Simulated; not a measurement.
# O8BaSrNi4, PBE +U: a self-consistent calculation at fixed positions

Program: an electronic-structure code (development build), plane waves with its own PAW datasets. The cell is a known structure type with other elements put in, at an estimated volume. It was generated, and needn't be a real material.

## Input

Lengths are in Å, energies in eV and positions fractional. Keys for the starting density, mixing and convergence are left out.

```yaml
crystal:
  lattice:
    - [5.34903103, 0.0, 0.0]
    - [-2.67451601, 4.63239806, 0.0]
    - [0.0, 0.0, 7.97319226]
  atoms:
    - { symbol: O, position: [0.3333, 0.6667, 0.0], spin: 0.0 }
    - { symbol: O, position: [0.6667, 0.3333, 0.0], spin: 0.0 }
    - { symbol: Ba, position: [0.0, 0.0, 0.0], spin: 0.0 }
    - { symbol: O, position: [0.346, 0.0, 0.297], spin: 0.0 }
    - { symbol: O, position: [0.0, 0.346, 0.297], spin: 0.0 }
    - { symbol: O, position: [0.654, 0.654, 0.297], spin: 0.0 }
    - { symbol: O, position: [0.0, 0.654, 0.703], spin: 0.0 }
    - { symbol: O, position: [0.654, 0.0, 0.703], spin: 0.0 }
    - { symbol: O, position: [0.346, 0.346, 0.703], spin: 0.0 }
    - { symbol: Sr, position: [0.0, 0.0, 0.5], spin: 0.0 }
    - { symbol: Ni, position: [0.3333, 0.6667, 0.224], spin: 2.0 }
    - { symbol: Ni, position: [0.3333, 0.6667, 0.776], spin: -2.0 }
    - { symbol: Ni, position: [0.6667, 0.3333, 0.776], spin: 2.0 }
    - { symbol: Ni, position: [0.6667, 0.3333, 0.224], spin: -2.0 }
kpoints:
  mp_grid: { grid: [4, 4, 3], shift: [0.0, 0.0, 0.0] }
magnetization:
  spin_polarized: true
scf:
  occupations: { method: fermi_dirac }
hamiltonian:
  pseudopotentials: { kind: paw }
  xc: pbe
  hubbard:
    projectors: all-electron-ortho-atomic
    sites: [{ species: Ni, l: d, u_eff: 3.73 }]
basis:
  ecutwfc: 420
```

## Result

- Free energy: -37384.0171 eV per cell, -2670.2869 eV per atom (its zero depends on the PAW datasets)
- Energy extrapolated to zero smearing: -37384.0160 eV per cell
- Valence electrons: 140
- k-points at the start of the run: 26
- Spin: collinear
- Total spin moment of the cell: about 0.0 μB

Electrons near each atom are the smooth valence density's integral over a sphere (radii in Å: O 0.95, Ba 1.40, Sr 1.40, Ni 1.38). The spheres may overlap, only waves up to 11 Å⁻¹ are summed, and the values aren't ionic charges. The spin moments are the program's own, from other spheres that don't overlap.

| Atom | Electrons | Spin moment, μB |
|---|---|---|
| O 1 | 5.69 | 0.00 |
| O 2 | 5.69 | 0.00 |
| Ba 3 | 7.31 | 0.00 |
| O 4 | 5.67 | 0.00 |
| O 5 | 5.67 | 0.00 |
| O 6 | 5.67 | 0.00 |
| O 7 | 5.67 | 0.00 |
| O 8 | 5.67 | 0.00 |
| O 9 | 5.67 | 0.00 |
| Sr 10 | 8.17 | 0.00 |
| Ni 11 | 18.61 | 1.64 |
| Ni 12 | 18.61 | -1.64 |
| Ni 13 | 18.61 | 1.64 |
| Ni 14 | 18.61 | -1.64 |

Long-wave Fourier components of the smooth valence density, as its integral over the cell times exp(-iG·r), in electrons:

| h k l | d, Å | Re | Im |
|---|---|---|---|
| 0 0 1 | 7.973 | 12.1 | 0.00 |
| 0 1 0 | 4.632 | -25.0 | 0.00 |
| 1 -1 0 | 4.632 | -25.1 | 0.00 |
| 1 0 0 | 4.632 | -25.0 | 0.00 |
| 0 1 1 | 4.005 | -10.6 | 0.00 |
| 0 1 -1 | 4.005 | -10.6 | 0.00 |
| 1 -1 1 | 4.005 | -10.6 | 0.00 |
| 1 -1 -1 | 4.005 | -10.6 | 0.00 |
| 1 0 1 | 4.005 | -10.6 | 0.00 |
| 1 0 -1 | 4.005 | -10.6 | 0.00 |
| 0 0 2 | 3.987 | -60.5 | 0.00 |
| 0 1 2 | 3.022 | 30.0 | 0.00 |
| 0 1 -2 | 3.022 | 30.0 | 0.00 |
| 1 -1 2 | 3.022 | 30.0 | 0.00 |

This state isn't known to be the ground state.
